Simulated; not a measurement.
# Se2Y2Cu2, HSE06: a self-consistent calculation at fixed positions

Program: an electronic-structure code (development build), plane waves with its own PAW datasets. The cell is a known structure type with other elements put in, then strained and with its atoms displaced. It was generated, and needn't be a real material.

## Input

Lengths are in Å, energies in eV and positions fractional. Keys for the starting density, mixing and convergence are left out.

```yaml
crystal:
  lattice:
    - [4.129841, 0.097276, 0.096523]
    - [-1.980677, 3.402903, -0.040399]
    - [0.220294, 0.02072, 8.90624]
  atoms:
    - { symbol: Se, position: [0.327485, 0.655164, 0.244083] }
    - { symbol: Se, position: [0.698426, 0.372247, 0.747326] }
    - { symbol: "Y", position: [0.994389, 0.991746, 0.003996] }
    - { symbol: "Y", position: [0.988587, 0.006418, 0.507278] }
    - { symbol: Cu, position: [0.31993, 0.677938, 0.746646], spin: 1.0 }
    - { symbol: Cu, position: [0.65317, 0.317722, 0.252233], spin: 1.0 }
kpoints:
  mp_grid: { grid: [3, 3, 1], shift: [0, 0, 0] }
magnetization:
  spin_polarized: true
scf:
  occupations: { method: fermi_dirac }
hamiltonian:
  pseudopotentials: { kind: paw }
  xc: hse06
basis:
  ecutwfc: 420
```

## Result

The hybrid ran on the mesh above. Its free energy and density were then corrected to a 5×5×2 mesh, by adding the change that a PBE run showed between the two meshes.

- Free energy: -31896.1172 eV per cell, -5316.0195 eV per atom (its zero depends on the PAW datasets)
- Valence electrons: 92
- k-points at the start of the run: 5
- Spin: collinear, with every site's spin moment under 0.01 μB

Electrons near each atom are the smooth valence density's integral over a sphere (radii in Å: Se 1.40, Y 1.40, Cu 1.40). The spheres may overlap, only waves up to 11 Å⁻¹ are summed, and the values aren't ionic charges.

| Atom | Electrons |
|---|---|
| Se 1 | 15.22 |
| Se 2 | 15.23 |
| Y 3 | 8.78 |
| Y 4 | 8.77 |
| Cu 5 | 18.85 |
| Cu 6 | 18.84 |

Long-wave Fourier components of the smooth valence density, as its integral over the cell times exp(-iG·r), in electrons:

| h k l | d, Å | Re | Im |
|---|---|---|---|
| 0 0 1 | 8.899 | -0.33 | 0.21 |
| 0 0 2 | 4.449 | -44.7 | -2.73 |
| 1 0 0 | 3.616 | -12.7 | 0.12 |
| 1 -1 0 | 3.466 | -16.8 | -0.73 |
| 0 1 0 | 3.449 | -16.2 | 1.18 |
| 1 0 1 | 3.402 | 5.31 | 3.47 |
| 1 0 -1 | 3.300 | -5.04 | -4.75 |
| 1 -1 1 | 3.273 | -4.39 | -1.81 |
| 0 1 1 | 3.219 | -9.62 | -0.87 |
| 0 1 -1 | 3.212 | 9.87 | 2.69 |
| 1 -1 -1 | 3.188 | 4.89 | 1.30 |
| 0 0 3 | 2.966 | 0.90 | 0.29 |
| 1 0 2 | 2.868 | 31.1 | 0.83 |
| 1 -1 2 | 2.788 | 36.3 | 1.68 |

This state isn't known to be the ground state.
